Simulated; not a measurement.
# LuF6Cr, r2SCAN +U: a self-consistent calculation at fixed positions

Program: an electronic-structure code (development build), plane waves with its own PAW datasets. The cell is a known structure type with other elements put in, then strained and with its atoms displaced. It was generated, and needn't be a real material.

## Input

Lengths are in Å, energies in eV and positions fractional. Keys for the starting density, mixing and convergence are left out.

```yaml
crystal:
  lattice:
    - [3.427077, 2.049808, 2.26693]
    - [-3.401913, 2.017183, 2.257098]
    - [-0.015672, -4.046959, 2.244044]
  atoms:
    - { symbol: Lu, position: [0.498954, 0.506365, 0.496412] }
    - { symbol: F, position: [0.259737, 0.87061, 0.254563] }
    - { symbol: F, position: [0.268486, 0.272868, 0.887887] }
    - { symbol: F, position: [0.898162, 0.270316, 0.273621] }
    - { symbol: F, position: [0.761049, 0.114819, 0.734863] }
    - { symbol: F, position: [0.117981, 0.755718, 0.752411] }
    - { symbol: F, position: [0.747006, 0.719252, 0.120507] }
    - { symbol: Cr, position: [0.99877, 2.4e-05, 0.023582] }
kpoints:
  mp_grid: { grid: [4, 4, 4], shift: [0.5, 0.0, 0.5] }
magnetization:
  spin_polarized: true
scf:
  occupations: { method: fermi_dirac }
hamiltonian:
  pseudopotentials: { kind: paw }
  xc: r2scan
  hubbard:
    projectors: all-electron-ortho-atomic
    sites: [{ species: Cr, l: d, u_eff: 4.72 }]
basis:
  ecutwfc: 500
```

## Result

- Free energy: -22990.0341 eV per cell, -2873.7543 eV per atom (its zero depends on the PAW datasets)
- Energy extrapolated to zero smearing: -22990.0341 eV per cell
- Valence electrons: 81
- k-points at the start of the run: 32
- Spin: collinear
- Total spin moment of the cell: about 3.0 μB

Electrons near each atom are the smooth valence density's integral over a sphere (radii in Å: Lu 1.40, F 0.96, Cr 1.40). The spheres may overlap, only waves up to 11 Å⁻¹ are summed, and the values aren't ionic charges. The spin moments are the program's own, from other spheres that don't overlap.

| Atom | Electrons | Spin moment, μB |
|---|---|---|
| Lu 1 | 22.29 | 0.00 |
| F 2 | 6.87 | 0.03 |
| F 3 | 6.77 | 0.01 |
| F 4 | 6.85 | 0.03 |
| F 5 | 6.82 | 0.02 |
| F 6 | 6.83 | 0.02 |
| F 7 | 6.82 | 0.02 |
| Cr 8 | 16.50 | 2.16 |

Eigenvalues of the Hubbard occupation matrices (spin up; spin down):

- Cr 8 3d: 0.23 0.26 0.97 0.98 0.98; 0.09 0.09 0.10 0.20 0.22

Long-wave Fourier components of the smooth valence density, as its integral over the cell times exp(-iG·r), in electrons:

| h k l | d, Å | Re | Im |
|---|---|---|---|
| 0 0 1 | 4.510 | -1.27 | -2.26 |
| 1 0 0 | 4.492 | -0.01 | -0.52 |
| 0 1 0 | 4.461 | -2.56 | 1.21 |
| 1 0 -1 | 3.500 | 23.3 | 0.02 |
| 0 1 -1 | 3.471 | 21.9 | -0.29 |
| 1 -1 0 | 3.414 | 23.7 | 0.74 |
| 1 1 0 | 2.964 | 29.6 | -1.23 |
| 1 0 1 | 2.939 | 28.0 | -1.78 |
| 0 1 1 | 2.938 | 28.1 | 0.67 |
| 1 1 -1 | 2.779 | 1.48 | 1.50 |
| 1 -1 -1 | 2.729 | 1.51 | -1.38 |
| 1 -1 1 | 2.716 | 0.61 | -2.90 |
| 1 1 1 | 2.256 | -29.2 | 1.04 |
| 0 0 2 | 2.255 | 4.43 | -0.75 |

This state isn't known to be the ground state.
